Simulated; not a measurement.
# O4Al6Ag2, a composed functional: a self-consistent calculation at fixed positions

Program: an electronic-structure code (development build), plane waves with its own PAW datasets. The cell is a crystal's, with a point defect. It was generated, and needn't be a real material.

## Input

Lengths are in Å, energies in eV and positions fractional. Keys for the starting density, mixing and convergence are left out.

```yaml
crystal:
  lattice:
    - [0.03096, 0.059291, 5.605177]
    - [5.138468, -0.046802, 0.028541]
    - [2.506952, 5.052887, -2.73366]
  atoms:
    - { symbol: O, position: [0.134781, 0.156363, 0.237442] }
    - { symbol: Al, position: [0.863565, 0.842095, 0.693967] }
    - { symbol: O, position: [0.339619, 0.478193, 0.661318] }
    - { symbol: O, position: [0.577277, 0.61473, 0.227541] }
    - { symbol: Al, position: [0.224337, 0.495936, 0.988552] }
    - { symbol: Al, position: [0.70502, 0.501034, 0.990245] }
    - { symbol: Ag, position: [0.007209, 0.001876, 0.042003] }
    - { symbol: Ag, position: [0.451352, 0.003586, 0.977883] }
    - { symbol: O, position: [0.485298, 0.821382, 0.449022] }
    - { symbol: Al, position: [0.994608, 0.233568, 0.511673] }
    - { symbol: Al, position: [0.519223, 0.205157, 0.507678] }
    - { symbol: Al, position: [0.004439, 0.793669, 0.452794] }
kpoints:
  mp_grid: { grid: [4, 4, 4], shift: [0.5, 0.5, 0.0] }
magnetization:
  spin_polarized: false
scf:
  occupations: { method: methfessel_paxton, width: 0.1799 }
  lower_state_search: "off"
hamiltonian:
  pseudopotentials: { kind: paw }
  xc: { exchange: r2scan, correlation: pbe }
total_charge: 1
basis:
  ecutwfc: 500
```

## Result

- Free energy: -20719.3430 eV per cell, -1726.6119 eV per atom (its zero depends on the PAW datasets)
- Energy extrapolated to zero smearing: -20719.3443 eV per cell
- Valence electrons: 79
- k-points at the start of the run: 32
- Spin: not polarised

Electrons near each atom are the smooth valence density's integral over a sphere (radii in Å: O 0.95, Al 1.40, Ag 1.40). The spheres may overlap, only waves up to 11 Å⁻¹ are summed, and the values aren't ionic charges.

| Atom | Electrons |
|---|---|
| O 1 | 6.03 |
| Al 2 | 3.30 |
| O 3 | 5.60 |
| O 4 | 5.69 |
| Al 5 | 2.33 |
| Al 6 | 2.01 |
| Ag 7 | 19.28 |
| Ag 8 | 18.45 |
| O 9 | 5.58 |
| Al 10 | 2.30 |
| Al 11 | 2.13 |
| Al 12 | 2.60 |

Long-wave Fourier components of the smooth valence density, as its integral over the cell times exp(-iG·r), in electrons:

| h k l | d, Å | Re | Im |
|---|---|---|---|
| 0 0 1 | 5.104 | 22.6 | -8.13 |
| 1 0 0 | 4.957 | -6.07 | -10.5 |
| 1 0 -1 | 4.869 | 2.98 | 1.84 |
| 0 1 0 | 4.624 | 26.6 | 2.68 |
| 0 1 1 | 4.556 | 27.3 | -9.15 |
| 1 1 0 | 3.809 | 1.51 | -12.3 |
| 1 -1 -1 | 3.766 | 1.63 | 0.55 |
| 1 -1 0 | 3.072 | 10.5 | 3.88 |
| 1 1 1 | 3.054 | -12.9 | -7.39 |
| 1 1 -1 | 3.051 | 14.0 | -0.24 |
| 1 -1 -2 | 2.991 | -14.7 | 11.3 |
| 1 0 1 | 2.937 | 6.67 | -6.27 |
| 1 0 -2 | 2.881 | -0.36 | 7.75 |
| 0 1 -1 | 2.861 | 22.1 | 1.15 |

This state isn't known to be the ground state.
